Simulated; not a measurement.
# Zr2Mo4, PBE: a self-consistent calculation at fixed positions

Program: an electronic-structure code (development build), plane waves with its own PAW datasets. The cell matches entry 1523586 of the Crystallography Open Database, at 1.026 times its volume per atom.

## Input

Lengths are in Å, energies in eV and positions fractional. Keys for the starting density, mixing and convergence are left out.

```yaml
crystal:
  lattice:
    - [0.0, 3.82295924, 3.82295924]
    - [3.82295924, 0.0, 3.82295924]
    - [3.82295924, 3.82295924, 0.0]
  atoms:
    - { symbol: Zr, position: [0.0, 0.0, 0.0] }
    - { symbol: Zr, position: [0.25, 0.25, 0.25] }
    - { symbol: Mo, position: [0.625, 0.625, 0.625], spin: 2, spin_axis: [-0.76903, 0.63843, 0.03169] }
    - { symbol: Mo, position: [0.125, 0.625, 0.625], spin: 2, spin_axis: [0.1798, -0.97728, 0.11224] }
    - { symbol: Mo, position: [0.625, 0.625, 0.125], spin: 2, spin_axis: [-0.07331, -0.59814, 0.79803] }
    - { symbol: Mo, position: [0.625, 0.125, 0.625], spin: 2, spin_axis: [-0.25639, -0.95464, 0.15143] }
kpoints:
  mp_grid: { grid: [4, 4, 4], shift: [0.0, 0.0, 0.0] }
magnetization:
  noncollinear: true
  spin_orbit: false
scf:
  occupations: { method: fermi_dirac, width: 0.0981 }
hamiltonian:
  pseudopotentials: { kind: paw }
  xc: pbe
basis:
  ecutwfc: 420
```

## Result

- Free energy: -28192.6991 eV per cell, -4698.7832 eV per atom (its zero depends on the PAW datasets)
- Energy extrapolated to zero smearing: -28192.6611 eV per cell
- Valence electrons: 80
- k-points at the start of the run: 36
- Spin: spinor wavefunctions, with every site's spin moment under 0.01 μB

Electrons near each atom are the smooth valence density's integral over a sphere (radii in Å: Zr 1.40, Mo 1.40). The spheres may overlap, only waves up to 11 Å⁻¹ are summed, and the values aren't ionic charges.

| Atom | Electrons |
|---|---|
| Zr 1 | 9.95 |
| Zr 2 | 9.95 |
| Mo 3 | 12.80 |
| Mo 4 | 12.80 |
| Mo 5 | 12.80 |
| Mo 6 | 12.80 |

Long-wave Fourier components of the smooth valence density, as its integral over the cell times exp(-iG·r), in electrons:

| h k l | d, Å | Re | Im |
|---|---|---|---|
| 0 0 1 | 4.414 | -6.40 | 6.40 |
| 0 1 0 | 4.414 | -6.40 | 6.40 |
| 1 0 0 | 4.414 | -6.40 | 6.40 |
| 1 1 1 | 4.414 | -6.40 | -6.40 |
| 1 2 1 | 2.703 | 10.3 | 0.00 |
| 2 1 1 | 2.703 | 10.3 | 0.00 |
| 0 1 -1 | 2.703 | 10.3 | 0.00 |
| 1 0 -1 | 2.703 | 10.3 | 0.00 |
| 1 1 2 | 2.703 | 10.3 | 0.00 |
| 1 -1 0 | 2.703 | 10.3 | 0.00 |
| 0 1 2 | 2.305 | 11.8 | 11.8 |
| 0 2 1 | 2.305 | 11.8 | 11.8 |
| 1 0 2 | 2.305 | 11.8 | 11.8 |
| 1 1 -1 | 2.305 | 11.8 | -11.8 |

This state isn't known to be the ground state.
